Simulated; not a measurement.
# Sm2Br2O4H4, a composed functional: a self-consistent calculation at fixed positions

Program: an electronic-structure code (development build), plane waves with its own PAW datasets. The cell is a known structure type with other elements put in, then strained and with its atoms displaced. It was generated, and needn't be a real material.

## Input

Lengths are in Å, energies in eV and positions fractional. Keys for the starting density, mixing and convergence are left out.

```yaml
crystal:
  lattice:
    - [6.337028, -0.027676, -0.005356]
    - [-0.016135, 3.847354, -0.071724]
    - [-1.984012, -0.116598, 6.368802]
  atoms:
    - { symbol: Sm, position: [0.275612, 0.259949, 0.10418] }
    - { symbol: Sm, position: [0.725366, 0.734461, 0.876319] }
    - { symbol: Br, position: [0.238461, 0.765529, 0.414676] }
    - { symbol: Br, position: [0.788327, 0.271301, 0.582862] }
    - { symbol: O, position: [0.089376, 0.765304, 0.905985] }
    - { symbol: O, position: [0.894964, 0.249649, 0.096133] }
    - { symbol: H, position: [0.128348, 0.728306, 0.762006] }
    - { symbol: H, position: [0.861765, 0.252847, 0.224709] }
    - { symbol: O, position: [0.532584, 0.750041, 0.163508] }
    - { symbol: O, position: [0.444732, 0.248031, 0.832917] }
    - { symbol: H, position: [0.64327, 0.760986, 0.295956] }
    - { symbol: H, position: [0.342292, 0.258433, 0.694358] }
kpoints:
  mp_grid: { grid: [3, 5, 3], shift: [0.0, 0.0, 0.5] }
magnetization:
  spin_polarized: false
scf:
  occupations: { method: gaussian, width: 0.0704 }
  lower_state_search: "off"
hamiltonian:
  pseudopotentials: { kind: paw }
  xc: { exchange: { slater: 0.38, b88: 0.62 }, correlation: lda }
basis:
  ecutwfc: 420
```

## Result

- Free energy: -24365.9394 eV per cell, -2030.4950 eV per atom (its zero depends on the PAW datasets)
- Energy extrapolated to zero smearing: -24365.8789 eV per cell
- Valence electrons: 74
- k-points at the start of the run: 23
- Spin: not polarised

Electrons near each atom are the smooth valence density's integral over a sphere (radii in Å: Sm 1.40, Br 1.40, O 0.95, H 0.66). The spheres may overlap, only waves up to 11 Å⁻¹ are summed, and the values aren't ionic charges.

| Atom | Electrons |
|---|---|
| Sm 1 | 13.67 |
| Sm 2 | 13.66 |
| Br 3 | 6.19 |
| Br 4 | 6.21 |
| O 5 | 5.82 |
| O 6 | 5.90 |
| H 7 | 0.83 |
| H 8 | 1.12 |
| O 9 | 5.87 |
| O 10 | 5.86 |
| H 11 | 1.11 |
| H 12 | 1.08 |

Long-wave Fourier components of the smooth valence density, as its integral over the cell times exp(-iG·r), in electrons:

| h k l | d, Å | Re | Im |
|---|---|---|---|
| 0 0 1 | 6.364 | 25.1 | 1.14 |
| 1 0 0 | 6.048 | -3.89 | -0.47 |
| 1 0 -1 | 5.233 | 11.1 | -1.42 |
| 1 0 1 | 3.848 | -11.7 | -0.15 |
| 0 1 0 | 3.845 | -1.36 | -0.06 |
| 0 1 -1 | 3.348 | 5.39 | -0.18 |
| 1 -1 0 | 3.274 | 9.45 | -0.80 |
| 1 0 -2 | 3.243 | 12.5 | -1.68 |
| 0 1 1 | 3.237 | -6.46 | -1.17 |
| 1 1 0 | 3.216 | -8.53 | -1.71 |
| 0 0 2 | 3.182 | 2.65 | 0.04 |
| 1 1 -1 | 3.120 | -4.68 | 2.44 |
| 2 0 -1 | 3.115 | -4.59 | 0.96 |
| 1 -1 -1 | 3.077 | 3.32 | -2.24 |

This state isn't known to be the ground state.
